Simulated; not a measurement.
# Ag4Hg2Se4, PBEsol with spin-orbit coupling: a self-consistent calculation at fixed positions

Program: an electronic-structure code (development build), plane waves with its own PAW datasets. The cell is a known structure type with other elements put in, then strained and with its atoms displaced. It was generated, and needn't be a real material.

## Input

Lengths are in Å, energies in eV and positions fractional. Keys for the starting density, mixing and convergence are left out.

```yaml
crystal:
  lattice:
    - [4.129392, -0.024464, 0.03005]
    - [-0.04848, 7.85994, -0.031612]
    - [-1.933701, -0.013105, 6.541472]
  atoms:
    - { symbol: Ag, position: [0.616335, 0.14559, 0.412161] }
    - { symbol: Ag, position: [0.363536, 0.653618, 0.089701] }
    - { symbol: Ag, position: [0.335741, 0.837778, 0.57132] }
    - { symbol: Ag, position: [0.65857, 0.35565, 0.898103] }
    - { symbol: Hg, position: [0.004202, 0.991747, 0.997263] }
    - { symbol: Hg, position: [0.030205, 0.50443, 0.510286] }
    - { symbol: Se, position: [0.216527, 0.364263, 0.242486] }
    - { symbol: Se, position: [0.781101, 0.87893, 0.264072] }
    - { symbol: Se, position: [0.811345, 0.645147, 0.764258] }
    - { symbol: Se, position: [0.222237, 0.125485, 0.737176] }
kpoints:
  mp_grid: { grid: [5, 3, 3], shift: [0.5, 0.5, 0.0] }
magnetization:
  noncollinear: true
  spin_orbit: true
scf:
  occupations: { method: methfessel_paxton, width: 0.0963 }
hamiltonian:
  pseudopotentials: { kind: paw_fr }
  xc: pbesol
basis:
  ecutwfc: 420
```

## Result

- Free energy: -79211.9073 eV per cell, -7921.1907 eV per atom (its zero depends on the PAW datasets)
- Energy extrapolated to zero smearing: -79211.9073 eV per cell
- Valence electrons: 180
- k-points at the start of the run: 23
- Spin: spinor wavefunctions, with every site's spin moment under 0.01 μB

Electrons near each atom are the smooth valence density's integral over a sphere (radii in Å: Ag 1.40, Hg 1.40, Se 1.40). The spheres may overlap, only waves up to 11 Å⁻¹ are summed, and the values aren't ionic charges.

| Atom | Electrons |
|---|---|
| Ag 1 | 18.10 |
| Ag 2 | 18.06 |
| Ag 3 | 18.09 |
| Ag 4 | 18.03 |
| Hg 5 | 18.71 |
| Hg 6 | 18.69 |
| Se 7 | 15.13 |
| Se 8 | 15.19 |
| Se 9 | 15.13 |
| Se 10 | 15.10 |

Long-wave Fourier components of the smooth valence density, as its integral over the cell times exp(-iG·r), in electrons:

| h k l | d, Å | Re | Im |
|---|---|---|---|
| 0 1 0 | 7.859 | 1.46 | 3.38 |
| 0 0 1 | 6.555 | -2.25 | 0.93 |
| 0 1 -1 | 5.053 | -1.52 | 3.27 |
| 0 1 1 | 5.015 | -1.56 | -2.57 |
| 1 0 0 | 3.968 | 5.30 | -5.53 |
| 0 2 0 | 3.930 | 6.28 | 0.39 |
| 1 0 -1 | 3.907 | 3.78 | 0.44 |
| 1 -1 0 | 3.562 | -3.02 | -1.96 |
| 1 1 0 | 3.523 | 0.56 | 5.06 |
| 1 -1 -1 | 3.511 | -2.54 | 0.78 |
| 1 1 -1 | 3.486 | 2.21 | -6.69 |
| 0 2 -1 | 3.382 | -17.7 | 2.80 |
| 0 2 1 | 3.359 | 20.4 | 0.60 |
| 0 0 2 | 3.278 | 5.14 | 2.11 |

This state isn't known to be the ground state.
